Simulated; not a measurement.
# ZrCs2Cl6, PBE: a self-consistent calculation at fixed positions

Program: an electronic-structure code (development build), plane waves with its own PAW datasets. The cell is a known structure type with other elements put in, then strained and with its atoms displaced. It was generated, and needn't be a real material.

## Input

Lengths are in Å, energies in eV and positions fractional. Keys for the starting density, mixing and convergence are left out.

```yaml
crystal:
  lattice:
    - [0.040851, 5.263416, 5.198622]
    - [5.063479, 0.097297, 5.142176]
    - [5.10178, 5.245271, 0.058996]
  atoms:
    - { symbol: Zr, position: [0.942183, 0.01518, 0.023218] }
    - { symbol: Cs, position: [0.253041, 0.206312, 0.294477] }
    - { symbol: Cs, position: [0.735278, 0.715875, 0.793081] }
    - { symbol: Cl, position: [0.773938, 0.263028, 0.217561] }
    - { symbol: Cl, position: [0.209532, 0.800369, 0.252647] }
    - { symbol: Cl, position: [0.24483, 0.764513, 0.734374] }
    - { symbol: Cl, position: [0.745029, 0.196602, 0.769697] }
    - { symbol: Cl, position: [0.232338, 0.246261, 0.796873] }
    - { symbol: Cl, position: [0.763483, 0.738954, 0.237225] }
kpoints:
  mp_grid: { grid: [3, 3, 3], shift: [0.5, 0.0, 0.5] }
magnetization:
  spin_polarized: false
scf:
  occupations: { method: fermi_dirac }
  lower_state_search: "off"
hamiltonian:
  pseudopotentials: { kind: paw }
  xc: pbe
basis:
  ecutwfc: 420
```

## Result

- Free energy: -22019.1237 eV per cell, -2446.5693 eV per atom (its zero depends on the PAW datasets)
- Energy extrapolated to zero smearing: -22019.1237 eV per cell
- Valence electrons: 72
- k-points at the start of the run: 14
- Spin: not polarised

Electrons near each atom are the smooth valence density's integral over a sphere (radii in Å: Zr 1.40, Cs 1.40, Cl 1.28). The spheres may overlap, only waves up to 11 Å⁻¹ are summed, and the values aren't ionic charges.

| Atom | Electrons |
|---|---|
| Zr 1 | 10.04 |
| Cs 2 | 6.70 |
| Cs 3 | 6.70 |
| Cl 4 | 6.32 |
| Cl 5 | 6.23 |
| Cl 6 | 6.20 |
| Cl 7 | 6.26 |
| Cl 8 | 6.21 |
| Cl 9 | 6.27 |

Long-wave Fourier components of the smooth valence density, as the integral over the cell of the density times exp(-iG·r), in electrons:

| h k l | d, Å | Re | Im |
|---|---|---|---|
| 1 1 1 | 6.004 | 6.20 | 0.98 |
| 1 0 0 | 5.941 | 11.7 | 3.13 |
| 0 0 1 | 5.915 | 12.8 | -1.38 |
| 0 1 0 | 5.856 | 13.3 | -0.69 |
| 1 0 1 | 5.204 | 8.46 | 3.93 |
| 1 1 0 | 5.140 | 7.88 | -1.54 |
| 0 1 1 | 5.062 | 7.33 | -3.82 |
| 2 1 1 | 3.699 | 5.80 | 1.55 |
| 1 1 2 | 3.657 | 5.79 | -5.20 |
| 0 1 -1 | 3.617 | 5.96 | 0.39 |
| 1 2 1 | 3.607 | 5.10 | 3.64 |
| 1 0 -1 | 3.606 | 5.59 | 8.62 |
| 1 -1 0 | 3.601 | 6.36 | -0.15 |
| 2 1 2 | 3.160 | 3.10 | 2.32 |

This state isn't known to be the ground state.
